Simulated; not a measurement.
# Zn12Ho4, PBE: a self-consistent calculation at fixed positions

Program: an electronic-structure code (development build), plane waves with its own PAW datasets. The cell is disordered. It was generated, and needn't be a real material.

## Input

Lengths are in Å, energies in eV and positions fractional. Keys for the starting density, mixing and convergence are left out.

```yaml
crystal:
  lattice:
    - [6.908557, -0.752236, 0.916522]
    - [-0.371327, 6.470179, 0.112627]
    - [0.036414, 0.439436, 7.779945]
  atoms:
    - { symbol: Zn, position: [0.283072, 0.474545, 0.091603] }
    - { symbol: Zn, position: [0.359567, 0.922196, 0.582053] }
    - { symbol: Zn, position: [0.37195, 0.012818, 0.252872] }
    - { symbol: Zn, position: [0.772362, 0.279098, 0.527795] }
    - { symbol: Zn, position: [0.588037, 0.358287, 0.28037] }
    - { symbol: Zn, position: [0.047294, 0.520322, 0.853847] }
    - { symbol: Zn, position: [0.737752, 0.027152, 0.291574] }
    - { symbol: Zn, position: [0.119978, 0.819605, 0.041303] }
    - { symbol: Zn, position: [0.082049, 0.199079, 0.323437] }
    - { symbol: Zn, position: [0.4922, 0.690638, 0.374084] }
    - { symbol: Zn, position: [0.757222, 0.252142, 0.004784] }
    - { symbol: Zn, position: [0.447187, 0.046275, 0.921856] }
    - { symbol: Ho, position: [0.449666, 0.455165, 0.72143] }
    - { symbol: Ho, position: [0.975268, 0.720222, 0.420342] }
    - { symbol: Ho, position: [0.689792, 0.726193, 0.011753] }
    - { symbol: Ho, position: [0.024584, 0.086908, 0.745423] }
kpoints:
  mp_grid: { grid: [3, 3, 3], shift: [0.5, 0.0, 0.0] }
magnetization:
  spin_polarized: false
scf:
  occupations: { method: fermi_dirac }
  lower_state_search: "off"
hamiltonian:
  pseudopotentials: { kind: paw }
  xc: pbe
basis:
  ecutwfc: 420
```

## Result

- Free energy: -85096.3859 eV per cell, -5318.5241 eV per atom (its zero depends on the PAW datasets)
- Energy extrapolated to zero smearing: -85094.9532 eV per cell
- Valence electrons: 228
- k-points at the start of the run: 14
- Spin: not polarised

Electrons near each atom are the smooth valence density's integral over a sphere (radii in Å: Zn 1.40, Ho 1.40). The spheres may overlap, only waves up to 11 Å⁻¹ are summed, and the values aren't ionic charges.

| Atom | Electrons |
|---|---|
| Zn 1 | 11.20 |
| Zn 2 | 11.16 |
| Zn 3 | 11.42 |
| Zn 4 | 11.27 |
| Zn 5 | 11.41 |
| Zn 6 | 11.25 |
| Zn 7 | 11.50 |
| Zn 8 | 11.28 |
| Zn 9 | 11.24 |
| Zn 10 | 11.38 |
| Zn 11 | 11.34 |
| Zn 12 | 11.25 |
| Ho 13 | 18.94 |
| Ho 14 | 18.90 |
| Ho 15 | 19.00 |
| Ho 16 | 18.96 |

Long-wave Fourier components of the smooth valence density, as the integral over the cell of the density times exp(-iG·r), in electrons:

| h k l | d, Å | Re | Im |
|---|---|---|---|
| 0 0 1 | 7.691 | 7.65 | -11.3 |
| 1 0 0 | 6.846 | -6.01 | 2.80 |
| 0 1 0 | 6.367 | 7.02 | 0.26 |
| 1 0 1 | 5.522 | 6.64 | 9.73 |
| 0 1 1 | 5.154 | 6.32 | -4.58 |
| 1 -1 0 | 5.125 | 4.74 | -6.26 |
| 1 0 -1 | 4.785 | -18.4 | -7.61 |
| 0 1 -1 | 4.688 | -17.2 | 12.7 |
| 1 -1 1 | 4.324 | -0.97 | 16.7 |
| 1 1 0 | 4.306 | 19.6 | -2.54 |
| 1 -1 -1 | 4.207 | 6.70 | -3.69 |
| 1 1 1 | 4.034 | -10.4 | 20.7 |
| 0 0 2 | 3.846 | -0.50 | 21.9 |
| 1 0 2 | 3.579 | -5.24 | 38.3 |

This state isn't known to be the ground state. Spin polarisation was switched off, and a magnetic state may lie much lower.
